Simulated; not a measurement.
# CaF6Ti, PBE +U: a self-consistent calculation at fixed positions

Program: an electronic-structure code (development build), plane waves with its own PAW datasets. The cell is a slab in vacuum. It was generated, and needn't be a real material.

## Input

Lengths are in Å, energies in eV and positions fractional. Keys for the starting density, mixing and convergence are left out.

```yaml
crystal:
  lattice:
    - [5.618124, 0.0, 0.0]
    - [-2.942241, -4.889979, 0.0]
    - [0.0, 0.0, 20.5641341]
  atoms:
    - { symbol: Ca, position: [0.296387, 0.702384, 0.52638503] }
    - { symbol: F, position: [0.906868, 0.515549, 0.57724896] }
    - { symbol: F, position: [0.069726, 0.834795, 0.46657605] }
    - { symbol: F, position: [0.063504, 0.344373, 0.46495487] }
    - { symbol: F, position: [0.672501, 0.888091, 0.47773641] }
    - { symbol: F, position: [0.520788, 0.05175, 0.58665899] }
    - { symbol: F, position: [0.517168, 0.56508, 0.5856891] }
    - { symbol: Ti, position: [0.95324, 0.032169, 0.41334101], spin: 1.0 }
kpoints:
  mp_grid: { grid: [4, 4, 1], shift: [0.5, 0.0, 0.0] }
magnetization:
  spin_polarized: true
scf:
  occupations: { method: fermi_dirac }
hamiltonian:
  pseudopotentials: { kind: paw }
  xc: pbe
  hubbard:
    projectors: all-electron-ortho-atomic
    sites: [{ species: Ti, l: d, u: 2.34, j: 0.54 }]
efield:
  axis: 3
  dipole_correction: true
basis:
  ecutwfc: 420
```

## Result

- Free energy: -9164.9988 eV per cell, -1145.6249 eV per atom (its zero depends on the PAW datasets)
- Energy extrapolated to zero smearing: -9164.9042 eV per cell
- Valence electrons: 64
- k-points at the start of the run: 8
- Spin: collinear
- Total spin moment of the cell: about 0.0 μB

Electrons near each atom are the smooth valence density's integral over a sphere (radii in Å: Ca 1.40, F 0.96, Ti 1.40). The spheres may overlap, only waves up to 11 Å⁻¹ are summed, and the values aren't ionic charges. The spin moments are the program's own, from other spheres that don't overlap.

| Atom | Electrons | Spin moment, μB |
|---|---|---|
| Ca 1 | 8.93 | 0.00 |
| F 2 | 6.47 | -0.53 |
| F 3 | 6.71 | -0.01 |
| F 4 | 6.72 | -0.01 |
| F 5 | 6.74 | 0.01 |
| F 6 | 6.48 | -0.50 |
| F 7 | 6.47 | -0.52 |
| Ti 8 | 11.26 | 0.80 |

Eigenvalues of the Hubbard occupation matrices (spin up; spin down):

- Ti 8 3d: 0.11 0.15 0.16 0.38 0.97; 0.05 0.08 0.09 0.14 0.16

Long-wave Fourier components of the smooth valence density, as its integral over the cell times exp(-iG·r), in electrons:

| h k l | d, Å | Re | Im |
|---|---|---|---|
| 0 0 1 | 20.564 | -58.4 | 2.27 |
| 0 0 2 | 10.282 | 43.5 | -3.59 |
| 0 0 3 | 6.855 | -23.9 | 3.05 |
| 0 0 4 | 5.141 | 5.28 | -0.24 |
| 1 -1 0 | 4.928 | -2.43 | 11.6 |
| 0 1 0 | 4.890 | 5.42 | 10.9 |
| 1 0 0 | 4.814 | 8.11 | 1.09 |
| 1 -1 1 | 4.793 | 7.05 | -18.8 |
| 1 -1 -1 | 4.793 | -1.22 | -3.34 |
| 0 1 1 | 4.757 | -6.74 | -19.3 |
| 0 1 -1 | 4.757 | -2.66 | -2.32 |
| 1 0 1 | 4.687 | -7.97 | -11.3 |
| 1 0 -1 | 4.687 | -7.50 | 10.8 |
| 1 -1 2 | 4.444 | -11.1 | 22.9 |

This state isn't known to be the ground state.
